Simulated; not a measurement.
# ZnCd, r2SCAN: a self-consistent calculation at fixed positions

Program: an electronic-structure code (development build), plane waves with its own PAW datasets. The cell is a known structure type with other elements put in, then strained and with its atoms displaced. It was generated, and needn't be a real material.

## Input

Lengths are in Å, energies in eV and positions fractional. Keys for the starting density, mixing and convergence are left out.

```yaml
crystal:
  lattice:
    - [3.3827, 0.030055, -0.009629]
    - [0.030055, 3.403709, 0.023982]
    - [-0.009629, 0.023982, 3.370154]
  atoms:
    - { symbol: Zn, position: [0.54044, 0.559115, 0.462832] }
    - { symbol: Cd, position: [0.937314, 0.057565, 0.971934] }
kpoints:
  mp_grid: { grid: [5, 5, 5], shift: [0.5, 0.0, 0.5] }
magnetization:
  spin_polarized: false
scf:
  occupations: { method: cold, width: 0.0199 }
  lower_state_search: "off"
hamiltonian:
  pseudopotentials: { kind: paw }
  xc: r2scan
basis:
  ecutwfc: 500
```

## Result

- Free energy: -11593.3901 eV per cell, -5796.6951 eV per atom (its zero depends on the PAW datasets)
- Energy extrapolated to zero smearing: -11593.3901 eV per cell
- Valence electrons: 32
- k-points at the start of the run: 63
- Spin: not polarised

Electrons near each atom are the smooth valence density's integral over a sphere (radii in Å: Zn 1.40, Cd 1.40). The spheres may overlap, only waves up to 11 Å⁻¹ are summed, and the values aren't ionic charges.

| Atom | Electrons |
|---|---|
| Zn 1 | 11.15 |
| Cd 2 | 18.77 |

Long-wave Fourier components of the smooth valence density, as its integral over the cell times exp(-iG·r), in electrons:

| h k l | d, Å | Re | Im |
|---|---|---|---|
| 0 1 0 | 3.403 | 5.21 | -1.88 |
| 1 0 0 | 3.382 | 4.69 | 7.84 |
| 0 0 1 | 3.370 | 5.51 | 0.46 |
| 1 1 0 | 2.421 | 17.3 | -3.94 |
| 0 1 1 | 2.412 | 18.4 | -3.09 |
| 1 0 -1 | 2.394 | 17.4 | -1.01 |
| 1 0 1 | 2.380 | 16.7 | 5.86 |
| 1 -1 0 | 2.378 | 15.3 | 8.48 |
| 0 1 -1 | 2.378 | 15.5 | -9.83 |
| 1 1 1 | 1.972 | 3.06 | 4.30 |
| 1 1 -1 | 1.960 | 4.83 | 3.47 |
| 1 -1 -1 | 1.956 | 1.30 | 5.66 |
| 1 -1 1 | 1.930 | -0.55 | 4.98 |
| 0 2 0 | 1.702 | 9.63 | -8.64 |

This state isn't known to be the ground state.
